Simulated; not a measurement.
# Mo6NaSe7, r2SCAN: a self-consistent calculation at fixed positions

Program: an electronic-structure code (development build), plane waves with its own PAW datasets. The cell is a crystal's, with a point defect. It was generated, and needn't be a real material.

## Input

Lengths are in Å, energies in eV and positions fractional. Keys for the starting density, mixing and convergence are left out.

```yaml
crystal:
  lattice:
    - [4.761667, 2.753645, 3.887569]
    - [-4.749483, 2.73386, 3.886637]
    - [-0.011043, -5.455413, 3.864396]
  atoms:
    - { symbol: Mo, position: [0.4136, 0.558436, 0.203498] }
    - { symbol: Mo, position: [0.232486, 0.418, 0.54893] }
    - { symbol: Mo, position: [0.569337, 0.246309, 0.425101] }
    - { symbol: Mo, position: [0.59002, 0.42817, 0.764633] }
    - { symbol: Mo, position: [0.779852, 0.588038, 0.457436] }
    - { symbol: Mo, position: [0.437404, 0.779365, 0.59509] }
    - { symbol: Na, position: [0.015699, 0.980084, 0.988225] }
    - { symbol: Se, position: [0.760523, 0.388668, 0.113625] }
    - { symbol: Se, position: [0.130688, 0.745433, 0.376982] }
    - { symbol: Se, position: [0.379644, 0.119773, 0.747237] }
    - { symbol: Se, position: [0.878705, 0.258769, 0.603452] }
    - { symbol: Se, position: [0.615084, 0.866807, 0.234798] }
    - { symbol: Se, position: [0.220734, 0.220766, 0.238445] }
    - { symbol: Se, position: [0.76553, 0.756191, 0.76828] }
kpoints:
  mp_grid: { grid: [3, 3, 3], shift: [0.0, 0.0, 0.0] }
magnetization:
  spin_polarized: false
scf:
  occupations: { method: fermi_dirac }
  lower_state_search: "off"
hamiltonian:
  pseudopotentials: { kind: paw }
  xc: r2scan
basis:
  ecutwfc: 500
```

## Result

- Free energy: -69646.8993 eV per cell, -4974.7785 eV per atom (its zero depends on the PAW datasets)
- Energy extrapolated to zero smearing: -69646.7678 eV per cell
- Valence electrons: 205
- k-points at the start of the run: 14
- Spin: not polarised

Electrons near each atom are the smooth valence density's integral over a sphere (radii in Å: Mo 1.40, Na 1.40, Se 1.40). The spheres may overlap, only waves up to 11 Å⁻¹ are summed, and the values aren't ionic charges.

| Atom | Electrons |
|---|---|
| Mo 1 | 12.63 |
| Mo 2 | 12.78 |
| Mo 3 | 12.90 |
| Mo 4 | 12.92 |
| Mo 5 | 12.90 |
| Mo 6 | 12.67 |
| Na 7 | 8.28 |
| Se 8 | 15.16 |
| Se 9 | 15.26 |
| Se 10 | 15.28 |
| Se 11 | 15.40 |
| Se 12 | 15.14 |
| Se 13 | 15.18 |
| Se 14 | 15.39 |

Long-wave Fourier components of the smooth valence density, as its integral over the cell times exp(-iG·r), in electrons:

| h k l | d, Å | Re | Im |
|---|---|---|---|
| 1 0 0 | 6.736 | -27.5 | 13.6 |
| 0 1 0 | 6.718 | -21.6 | -8.09 |
| 0 0 1 | 6.685 | -38.8 | -8.11 |
| 1 1 0 | 4.758 | -4.47 | -15.3 |
| 1 -1 0 | 4.755 | 14.2 | -13.4 |
| 1 0 -1 | 4.748 | 16.9 | 12.1 |
| 0 1 1 | 4.747 | 18.8 | 4.84 |
| 1 0 1 | 4.742 | -8.87 | 5.91 |
| 0 1 -1 | 4.731 | 8.93 | -8.34 |
| 1 -1 -1 | 3.881 | 9.05 | -10.5 |
| 1 1 1 | 3.880 | 11.9 | -13.2 |
| 1 1 -1 | 3.873 | 1.06 | -0.15 |
| 1 -1 1 | 3.869 | 30.7 | -0.08 |
| 2 0 0 | 3.368 | -22.3 | -1.06 |

This state isn't known to be the ground state.
